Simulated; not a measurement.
# CoAlF5, PBE: a self-consistent calculation at fixed positions

Program: an electronic-structure code (development build), plane waves with its own PAW datasets. The cell is a known structure type with other elements put in, then strained and with its atoms displaced. It was generated, and needn't be a real material.

## Input

Lengths are in Å, energies in eV and positions fractional. Keys for the starting density, mixing and convergence are left out.

```yaml
crystal:
  lattice:
    - [-0.065742, -0.006698, 3.635723]
    - [3.643408, -3.115985, 1.755057]
    - [3.690575, 3.093739, -1.892346]
  atoms:
    - { symbol: Co, position: [0.988582, 0.994076, 0.993793] }
    - { symbol: Al, position: [0.990113, 0.508196, 0.500669] }
    - { symbol: F, position: [0.997033, 0.743078, 0.741768] }
    - { symbol: F, position: [0.0038, 0.267647, 0.255601] }
    - { symbol: F, position: [0.51168, 0.495032, 0.508715] }
    - { symbol: F, position: [0.725518, 0.783349, 0.209966] }
    - { symbol: F, position: [0.307839, 0.205959, 0.799583] }
kpoints:
  mp_grid: { grid: [6, 4, 4], shift: [0.5, 0.0, 0.5] }
magnetization:
  spin_polarized: false
scf:
  occupations: { method: fermi_dirac }
  lower_state_search: "off"
hamiltonian:
  pseudopotentials: { kind: paw }
  xc: pbe
basis:
  ecutwfc: 420
```

## Result

- Free energy: -9708.9587 eV per cell, -1386.9941 eV per atom (its zero depends on the PAW datasets)
- Energy extrapolated to zero smearing: -9708.8732 eV per cell
- Valence electrons: 55
- k-points at the start of the run: 48
- Spin: not polarised

Electrons near each atom are the smooth valence density's integral over a sphere (radii in Å: Co 1.39, Al 1.40, F 0.96). The spheres may overlap, only waves up to 11 Å⁻¹ are summed, and the values aren't ionic charges.

| Atom | Electrons |
|---|---|
| Co 1 | 16.39 |
| Al 2 | 4.83 |
| F 3 | 6.80 |
| F 4 | 6.77 |
| F 5 | 6.82 |
| F 6 | 6.75 |
| F 7 | 6.72 |

Long-wave Fourier components of the smooth valence density, as its integral over the cell times exp(-iG·r), in electrons:

| h k l | d, Å | Re | Im |
|---|---|---|---|
| 0 1 0 | 4.750 | 8.96 | 0.52 |
| 0 0 1 | 4.721 | 9.88 | 0.79 |
| 0 1 1 | 3.665 | 20.1 | 1.19 |
| 1 0 -1 | 3.304 | 6.48 | 1.15 |
| 1 1 0 | 3.209 | 5.50 | 1.99 |
| 1 1 -1 | 3.141 | 15.7 | 0.45 |
| 1 0 0 | 3.130 | 15.8 | 1.65 |
| 0 1 -1 | 3.102 | 20.1 | -0.66 |
| 1 -1 -1 | 2.422 | -5.17 | 0.23 |
| 1 0 -2 | 2.420 | -5.98 | 0.06 |
| 0 2 0 | 2.375 | -1.89 | 1.16 |
| 0 0 2 | 2.360 | -1.65 | 0.67 |
| 1 2 0 | 2.352 | -5.09 | 2.37 |
| 1 1 1 | 2.340 | -5.72 | 2.62 |

This state isn't known to be the ground state.
